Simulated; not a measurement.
# Bi2Br4Cu2S2, PBE: a self-consistent calculation at fixed positions

Program: an electronic-structure code (development build), plane waves with its own PAW datasets. The cell is a known structure type with other elements put in, then strained and with its atoms displaced. It was generated, and needn't be a real material.

## Input

Lengths are in Å, energies in eV and positions fractional. Keys for the starting density, mixing and convergence are left out.

```yaml
crystal:
  lattice:
    - [4.087749, -0.00494, -0.048126]
    - [2.051832, -6.468351, 0.038932]
    - [0.104243, 0.084712, -8.586888]
  atoms:
    - { symbol: Bi, position: [0.295639, 0.393995, 0.755951] }
    - { symbol: Bi, position: [0.694144, 0.586813, 0.248733] }
    - { symbol: Br, position: [0.370626, 0.285052, 0.437274] }
    - { symbol: Br, position: [0.639686, 0.704889, 0.927203] }
    - { symbol: Br, position: [0.662181, 0.708731, 0.570077] }
    - { symbol: Br, position: [0.342643, 0.312963, 0.068507] }
    - { symbol: Cu, position: [0.9953, 0.015772, 0.498824] }
    - { symbol: Cu, position: [0.015341, 0.013834, 0.009952] }
    - { symbol: S, position: [0.958182, 0.125088, 0.736432] }
    - { symbol: S, position: [0.060449, 0.862713, 0.242415] }
kpoints:
  mp_grid: { grid: [5, 3, 2], shift: [0.0, 0.0, 0.5] }
magnetization:
  spin_polarized: false
scf:
  occupations: { method: fermi_dirac }
  lower_state_search: "off"
hamiltonian:
  pseudopotentials: { kind: paw }
  xc: pbe
basis:
  ecutwfc: 420
```

## Result

- Free energy: -50983.8891 eV per cell, -5098.3889 eV per atom (its zero depends on the PAW datasets)
- Energy extrapolated to zero smearing: -50983.8863 eV per cell
- Valence electrons: 108
- k-points at the start of the run: 15
- Spin: not polarised

Electrons near each atom are the smooth valence density's integral over a sphere (radii in Å: Bi 1.40, Br 1.40, Cu 1.40, S 1.32). The spheres may overlap, only waves up to 11 Å⁻¹ are summed, and the values aren't ionic charges.

| Atom | Electrons |
|---|---|
| Bi 1 | 12.67 |
| Bi 2 | 12.63 |
| Br 3 | 6.11 |
| Br 4 | 6.09 |
| Br 5 | 6.08 |
| Br 6 | 6.12 |
| Cu 7 | 18.52 |
| Cu 8 | 18.36 |
| S 9 | 5.44 |
| S 10 | 5.37 |

Long-wave Fourier components of the smooth valence density, as its integral over the cell times exp(-iG·r), in electrons:

| h k l | d, Å | Re | Im |
|---|---|---|---|
| 0 0 1 | 8.584 | 0.21 | -0.86 |
| 0 1 0 | 6.465 | 14.9 | -4.06 |
| 0 1 -1 | 5.214 | -12.9 | 0.83 |
| 0 1 1 | 5.116 | 9.95 | 0.60 |
| 0 0 2 | 4.292 | 15.8 | -2.41 |
| 1 1 0 | 3.900 | 23.0 | -4.27 |
| 1 0 0 | 3.894 | 23.0 | -1.41 |
| 0 1 -2 | 3.608 | 38.7 | -0.14 |
| 1 0 1 | 3.585 | 10.1 | -3.45 |
| 1 1 1 | 3.574 | -9.48 | -4.75 |
| 0 1 2 | 3.544 | 38.7 | -4.80 |
| 1 1 -1 | 3.528 | 9.40 | 1.42 |
| 1 0 -1 | 3.508 | -10.4 | -2.50 |
| 0 2 0 | 3.232 | 24.2 | -4.56 |

This state isn't known to be the ground state.
